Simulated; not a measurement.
# Cu2O2F, r2SCANh: a self-consistent calculation at fixed positions

Program: an electronic-structure code (development build), plane waves with its own PAW datasets. The cell is a crystal's, with a point defect. It was generated, and needn't be a real material.

## Input

Lengths are in Å, energies in eV and positions fractional. Keys for the starting density, mixing and convergence are left out.

```yaml
crystal:
  lattice:
    - [2.488351, 1.842154, -0.00846]
    - [2.475992, -1.825544, -0.004183]
    - [0.823339, 0.008936, -5.389879]
  atoms:
    - { symbol: Cu, position: [0.498819, 0.00785, 0.004827], spin: 1.0 }
    - { symbol: Cu, position: [0.996931, 0.508282, 0.495894], spin: 1.0 }
    - { symbol: O, position: [0.463138, 0.537418, 0.746945] }
    - { symbol: O, position: [0.548827, 0.453894, 0.246407] }
    - { symbol: F, position: [0.970104, 0.005523, 0.250562] }
kpoints:
  mp_grid: { grid: [6, 6, 4], shift: [0, 0, 0] }
magnetization:
  spin_polarized: true
scf:
  occupations: { method: fermi_dirac }
hamiltonian:
  pseudopotentials: { kind: paw }
  xc: r2scanh
basis:
  ecutwfc: 500
```

## Result

- Free energy: -15199.3356 eV per cell, -3039.8671 eV per atom (its zero depends on the PAW datasets)
- Energy extrapolated to zero smearing: -15199.3311 eV per cell
- Valence electrons: 57
- k-points at the start of the run: 76
- Spin: collinear
- Total spin moment of the cell: about 2.0 μB

Electrons near each atom are the smooth valence density's integral over a sphere (radii in Å: Cu 1.40, O 0.95, F 0.96). The spheres may overlap, only waves up to 11 Å⁻¹ are summed, and the values aren't ionic charges. The spin moments are the program's own, from other spheres that don't overlap.

| Atom | Electrons | Spin moment, μB |
|---|---|---|
| Cu 1 | 18.85 | 0.66 |
| Cu 2 | 18.90 | 0.66 |
| O 3 | 5.63 | 0.34 |
| O 4 | 5.72 | 0.27 |
| F 5 | 6.88 | 0.03 |

Long-wave Fourier components of the smooth valence density, as its integral over the cell times exp(-iG·r), in electrons:

| h k l | d, Å | Re | Im |
|---|---|---|---|
| 0 0 1 | 5.388 | -0.01 | -7.28 |
| 1 0 0 | 2.946 | -3.24 | 1.40 |
| 0 1 0 | 2.929 | -3.15 | -0.30 |
| 0 0 2 | 2.694 | 14.2 | -0.44 |
| 1 0 1 | 2.694 | -24.4 | -5.37 |
| 0 1 1 | 2.676 | 25.1 | -6.63 |
| 1 0 -1 | 2.488 | -29.3 | 4.46 |
| 0 1 -1 | 2.481 | 28.4 | 3.56 |
| 1 1 0 | 2.453 | -13.9 | 1.63 |
| 1 1 1 | 2.374 | 0.68 | -3.66 |
| 1 1 -1 | 2.113 | -0.62 | 3.50 |
| 1 0 2 | 2.088 | 2.02 | 0.80 |
| 0 1 2 | 2.078 | 1.87 | -0.74 |
| 1 1 2 | 1.970 | -32.2 | 0.21 |

This state isn't known to be the ground state.
